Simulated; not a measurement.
# Sn4Au2Nd2, r2SCAN: a self-consistent calculation at fixed positions

Program: an electronic-structure code (development build), plane waves with its own PAW datasets. The cell is a known structure type with other elements put in, then strained and with its atoms displaced. It was generated, and needn't be a real material.

## Input

Lengths are in Å, energies in eV and positions fractional. Keys for the starting density, mixing and convergence are left out.

```yaml
crystal:
  lattice:
    - [4.362877, -0.020956, -0.097738]
    - [-0.020956, 4.473452, 0.009501]
    - [-0.2136, 0.020764, 10.008362]
  atoms:
    - { symbol: Sn, position: [0.744158, 0.150326, 0.491276] }
    - { symbol: Sn, position: [0.283102, 0.826046, 0.511684] }
    - { symbol: Au, position: [0.760683, 0.278344, 0.007685] }
    - { symbol: Au, position: [0.309343, 0.718116, 0.004915] }
    - { symbol: Nd, position: [0.318207, 0.251904, 0.248885] }
    - { symbol: Nd, position: [0.700469, 0.704382, 0.755829] }
    - { symbol: Sn, position: [0.237891, 0.228726, 0.665548] }
    - { symbol: Sn, position: [0.674801, 0.740922, 0.363755] }
kpoints:
  mp_grid: { grid: [4, 4, 2], shift: [0.0, 0.5, 0.0] }
magnetization:
  spin_polarized: false
scf:
  occupations: { method: fermi_dirac }
  lower_state_search: standard
hamiltonian:
  pseudopotentials: { kind: paw }
  xc: r2scan
basis:
  ecutwfc: 500
```

## Result

- Free energy: -65160.4032 eV per cell, -8145.0504 eV per atom (its zero depends on the PAW datasets)
- Energy extrapolated to zero smearing: -65160.0488 eV per cell
- Valence electrons: 122
- k-points at the start of the run: 16
- Spin: not polarised

Electrons near each atom are the smooth valence density's integral over a sphere (radii in Å: Sn 1.40, Au 1.40, Nd 1.40). The spheres may overlap, only waves up to 11 Å⁻¹ are summed, and the values aren't ionic charges.

| Atom | Electrons |
|---|---|
| Sn 1 | 13.00 |
| Sn 2 | 13.05 |
| Au 3 | 17.78 |
| Au 4 | 17.78 |
| Nd 5 | 11.62 |
| Nd 6 | 11.58 |
| Sn 7 | 12.65 |
| Sn 8 | 13.01 |

Long-wave Fourier components of the smooth valence density, as its integral over the cell times exp(-iG·r), in electrons:

| h k l | d, Å | Re | Im |
|---|---|---|---|
| 0 0 1 | 10.001 | -4.75 | 0.22 |
| 0 0 2 | 5.000 | 26.4 | -1.01 |
| 0 1 0 | 4.473 | 3.44 | 0.46 |
| 1 0 0 | 4.360 | -17.9 | 0.48 |
| 0 1 1 | 4.089 | -18.9 | -2.70 |
| 0 1 -1 | 4.077 | -14.0 | -1.56 |
| 1 0 -1 | 4.062 | 0.03 | -4.97 |
| 1 0 1 | 3.934 | 1.59 | 5.24 |
| 1 0 -2 | 3.360 | 17.7 | 8.31 |
| 0 1 2 | 3.340 | -9.34 | 2.71 |
| 0 0 3 | 3.334 | 23.7 | -7.22 |
| 0 1 -2 | 3.328 | 21.5 | 5.28 |
| 1 0 2 | 3.217 | -17.6 | -0.36 |
| 1 -1 0 | 3.137 | -8.14 | 8.03 |

This state isn't known to be the ground state.
